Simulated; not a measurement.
# Yb2Ag4B4, PBE +U: a self-consistent calculation at fixed positions

Program: an electronic-structure code (development build), plane waves with its own PAW datasets. The cell is a known structure type with other elements put in, at an estimated volume. It was generated, and needn't be a real material.

## Input

Lengths are in Å, energies in eV and positions fractional. Keys for the starting density, mixing and convergence are left out.

```yaml
crystal:
  lattice:
    - [1.91066718, 5.73200055, -5.02588474]
    - [3.82133337, 0.0, 0.0]
    - [-1.91066718, 1.91066619, 5.02588474]
  atoms:
    - { symbol: Yb, position: [0.0, 0.0, 0.0] }
    - { symbol: Yb, position: [0.5, 0.0, 0.5] }
    - { symbol: Ag, position: [0.125, 0.25, 0.625] }
    - { symbol: Ag, position: [0.625, 0.25, 0.125] }
    - { symbol: Ag, position: [0.375, 0.75, 0.875] }
    - { symbol: Ag, position: [0.875, 0.75, 0.375] }
    - { symbol: B, position: [0.3125, 0.375, 0.0625] }
    - { symbol: B, position: [0.8125, 0.375, 0.5625] }
    - { symbol: B, position: [0.1875, 0.625, 0.4375] }
    - { symbol: B, position: [0.6875, 0.625, 0.9375] }
kpoints:
  mp_grid: { grid: [3, 5, 4], shift: [0.0, 0.0, 0.0] }
magnetization:
  spin_polarized: true
scf:
  occupations: { method: fermi_dirac }
hamiltonian:
  pseudopotentials: { kind: paw }
  xc: pbe
  hubbard: { projectors: atomic, sites: [{ species: Yb, l: f, u_eff: 4.38 }] }
basis:
  ecutwfc: 420
```

## Result

- Free energy: -58570.3327 eV per cell, -5857.0333 eV per atom (its zero depends on the PAW datasets)
- Energy extrapolated to zero smearing: -58570.2538 eV per cell
- Valence electrons: 136
- k-points at the start of the run: 31
- Spin: collinear, with every site's spin moment under 0.01 μB

Electrons near each atom are the smooth valence density's integral over a sphere (radii in Å: Yb 1.40, Ag 1.40, B 1.15). The spheres may overlap, only waves up to 11 Å⁻¹ are summed, and the values aren't ionic charges.

| Atom | Electrons |
|---|---|
| Yb 1 | 22.10 |
| Yb 2 | 22.10 |
| Ag 3 | 18.52 |
| Ag 4 | 18.52 |
| Ag 5 | 18.52 |
| Ag 6 | 18.52 |
| B 7 | 2.58 |
| B 8 | 2.58 |
| B 9 | 2.58 |
| B 10 | 2.58 |

Long-wave Fourier components of the smooth valence density, as its integral over the cell times exp(-iG·r), in electrons:

| h k l | d, Å | Re | Im |
|---|---|---|---|
| 1 0 -1 | 5.026 | -23.7 | 0.00 |
| 2 0 0 | 3.572 | 31.3 | 0.00 |
| 0 1 0 | 3.572 | 31.3 | 0.00 |
| 1 1 -1 | 3.572 | 31.3 | 0.00 |
| 1 0 1 | 3.572 | 31.3 | 0.00 |
| 1 -1 1 | 2.702 | -11.1 | 0.00 |
| 2 1 0 | 2.702 | -11.1 | 0.00 |
| 3 0 -1 | 2.519 | 32.0 | 0.00 |
| 1 -1 -1 | 2.519 | 32.0 | 0.00 |
| 2 1 -2 | 2.519 | 32.0 | 0.00 |
| 0 0 2 | 2.519 | 32.0 | 0.00 |
| 2 0 -2 | 2.513 | 68.7 | 0.00 |
| 2 -1 0 | 2.380 | 69.1 | 0.00 |
| 3 1 -1 | 2.380 | 69.1 | 0.00 |

This state isn't known to be the ground state.
